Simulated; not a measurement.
# Co10Gd2, PBE: a self-consistent calculation at fixed positions

Program: an electronic-structure code (development build), plane waves with its own PAW datasets. The cell matches entry 1524812 of the Crystallography Open Database, at 1.027 times its volume per atom.

## Input

Lengths are in Å, energies in eV and positions fractional. Keys for the starting density, mixing and convergence are left out.

```yaml
crystal:
  lattice:
    - [2.50235369, 4.33420777, 0.0]
    - [7.50706108, -4.33420777, 0.0]
    - [0.0, 0.0, 4.02495519]
  atoms:
    - { symbol: Co, position: [0.25, 0.25, 0.5] }
    - { symbol: Co, position: [0.75, 0.75, 0.5] }
    - { symbol: Co, position: [0.0, 0.5, 0.5] }
    - { symbol: Co, position: [0.5, 0.0, 0.5] }
    - { symbol: Co, position: [0.25, 0.75, 0.5] }
    - { symbol: Co, position: [0.75, 0.25, 0.5] }
    - { symbol: Co, position: [0.0, 0.3333, 0.0] }
    - { symbol: Co, position: [0.5, 0.8333, 0.0] }
    - { symbol: Co, position: [0.49995, 0.16665, 0.0] }
    - { symbol: Co, position: [0.99995, 0.66665, 0.0] }
    - { symbol: Gd, position: [0.0, 0.0, 0.0] }
    - { symbol: Gd, position: [0.5, 0.5, 0.0] }
kpoints:
  mp_grid: { grid: [4, 2, 5], shift: [0.0, 0.5, 0.5] }
magnetization:
  spin_polarized: true
scf:
  occupations: { method: fermi_dirac, width: 0.0767 }
hamiltonian:
  pseudopotentials: { kind: paw }
  xc: pbe
basis:
  ecutwfc: 420
```

## Result

- Free energy: -69927.2209 eV per cell, -5827.2684 eV per atom (its zero depends on the PAW datasets)
- Energy extrapolated to zero smearing: -69927.0417 eV per cell
- Valence electrons: 206
- k-points at the start of the run: 12
- Spin: collinear

Electrons near each atom are the smooth valence density's integral over a sphere (radii in Å: Co 1.39, Gd 1.40). The spheres may overlap, only waves up to 11 Å⁻¹ are summed, and the values aren't ionic charges. The spin moments are the program's own, from other spheres that don't overlap.

| Atom | Electrons | Spin moment, μB |
|---|---|---|
| Co 1 | 16.83 | 1.65 |
| Co 2 | 16.83 | 1.65 |
| Co 3 | 16.83 | 1.65 |
| Co 4 | 16.83 | 1.65 |
| Co 5 | 16.83 | 1.65 |
| Co 6 | 16.83 | 1.65 |
| Co 7 | 16.80 | 1.60 |
| Co 8 | 16.80 | 1.60 |
| Co 9 | 16.80 | 1.60 |
| Co 10 | 16.80 | 1.60 |
| Gd 11 | 15.77 | -7.13 |
| Gd 12 | 15.77 | -7.13 |

Long-wave Fourier components of the smooth valence density, as its integral over the cell times exp(-iG·r), in electrons:

| h k l | d, Å | Re | Im |
|---|---|---|---|
| 1 -1 0 | 4.334 | -31.4 | 0.00 |
| 0 2 0 | 4.334 | -31.4 | -0.01 |
| 1 1 0 | 4.334 | -31.5 | -0.01 |
| 0 0 1 | 4.025 | -2.65 | 0.00 |
| 1 -1 1 | 2.949 | 20.5 | 0.00 |
| 1 -1 -1 | 2.949 | 20.5 | 0.00 |
| 0 2 1 | 2.949 | 20.5 | -0.01 |
| 0 2 -1 | 2.949 | 20.5 | -0.01 |
| 1 1 1 | 2.949 | 20.5 | -0.01 |
| 1 1 -1 | 2.949 | 20.5 | -0.01 |
| 1 -3 0 | 2.502 | 39.9 | -0.01 |
| 2 0 0 | 2.502 | 39.9 | 0.01 |
| 1 3 0 | 2.502 | 39.9 | 0.03 |
| 2 -2 0 | 2.167 | 55.1 | 0.00 |

This state isn't known to be the ground state.
